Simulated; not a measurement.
# Bi2Li2F8, PBE: a self-consistent calculation at fixed positions

Program: an electronic-structure code (development build), plane waves with its own PAW datasets. The cell is a slab in vacuum. It was generated, and needn't be a real material.

## Input

Lengths are in Å, energies in eV and positions fractional. Keys for the starting density, mixing and convergence are left out.

```yaml
crystal:
  lattice:
    - [7.211185, 0.0, 0.0]
    - [-0.07321, 6.481584, 0.0]
    - [0.0, 0.0, 10.115321]
  atoms:
    - { symbol: Bi, position: [0.433085, 0.737611, 0.25889] }
    - { symbol: Bi, position: [0.636597, 0.256272, 0.233423] }
    - { symbol: Li, position: [0.912949, 0.772403, 0.248247] }
    - { symbol: Li, position: [0.194563, 0.256398, 0.247435] }
    - { symbol: F, position: [0.652849, 0.514255, 0.102796] }
    - { symbol: F, position: [0.70108, 0.888091, 0.238126] }
    - { symbol: F, position: [0.238362, 0.453885, 0.177936] }
    - { symbol: F, position: [0.629802, 0.088758, 0.034155] }
    - { symbol: F, position: [0.999374, 0.755244, 0.08569] }
    - { symbol: F, position: [0.407007, 0.103769, 0.265529] }
    - { symbol: F, position: [0.378324, 0.790206, 0.038882] }
    - { symbol: F, position: [0.96652, 0.165679, 0.15541] }
kpoints:
  mp_grid: { grid: [3, 3, 1], shift: [0.0, 0.5, 0.0] }
magnetization:
  spin_polarized: false
scf:
  occupations: { method: fermi_dirac }
  lower_state_search: "off"
hamiltonian:
  pseudopotentials: { kind: paw }
  xc: pbe
basis:
  ecutwfc: 420
```

## Result

- Free energy: -31667.3021 eV per cell, -2638.9418 eV per atom (its zero depends on the PAW datasets)
- Energy extrapolated to zero smearing: -31667.2333 eV per cell
- Valence electrons: 92
- k-points at the start of the run: 5
- Spin: not polarised

Electrons near each atom are the smooth valence density's integral over a sphere (radii in Å: Bi 1.40, Li 1.40, F 0.96). The spheres may overlap, only waves up to 11 Å⁻¹ are summed, and the values aren't ionic charges.

| Atom | Electrons |
|---|---|
| Bi 1 | 12.52 |
| Bi 2 | 12.80 |
| Li 3 | 3.88 |
| Li 4 | 5.25 |
| F 5 | 6.61 |
| F 6 | 6.73 |
| F 7 | 6.69 |
| F 8 | 6.56 |
| F 9 | 6.57 |
| F 10 | 6.81 |
| F 11 | 6.52 |
| F 12 | 6.59 |

Long-wave Fourier components of the smooth valence density, as the integral over the cell of the density times exp(-iG·r), in electrons:

| h k l | d, Å | Re | Im |
|---|---|---|---|
| 0 0 1 | 10.115 | 33.3 | -69.2 |
| 1 0 0 | 7.211 | -24.1 | 6.63 |
| 0 1 0 | 6.482 | 7.14 | 2.72 |
| 1 0 1 | 5.872 | 2.11 | 22.9 |
| 1 0 -1 | 5.872 | -6.26 | -14.0 |
| 0 1 1 | 5.457 | -0.67 | 0.01 |
| 0 1 -1 | 5.457 | 2.72 | 7.70 |
| 0 0 2 | 5.058 | -29.5 | -30.0 |
| 1 -1 0 | 4.848 | -11.8 | 8.09 |
| 1 1 0 | 4.794 | 6.44 | 5.39 |
| 1 -1 1 | 4.372 | 1.31 | 5.69 |
| 1 -1 -1 | 4.372 | -13.6 | -3.22 |
| 1 1 1 | 4.332 | 10.3 | 0.59 |
| 1 1 -1 | 4.332 | 2.68 | 5.96 |

This state isn't known to be the ground state.
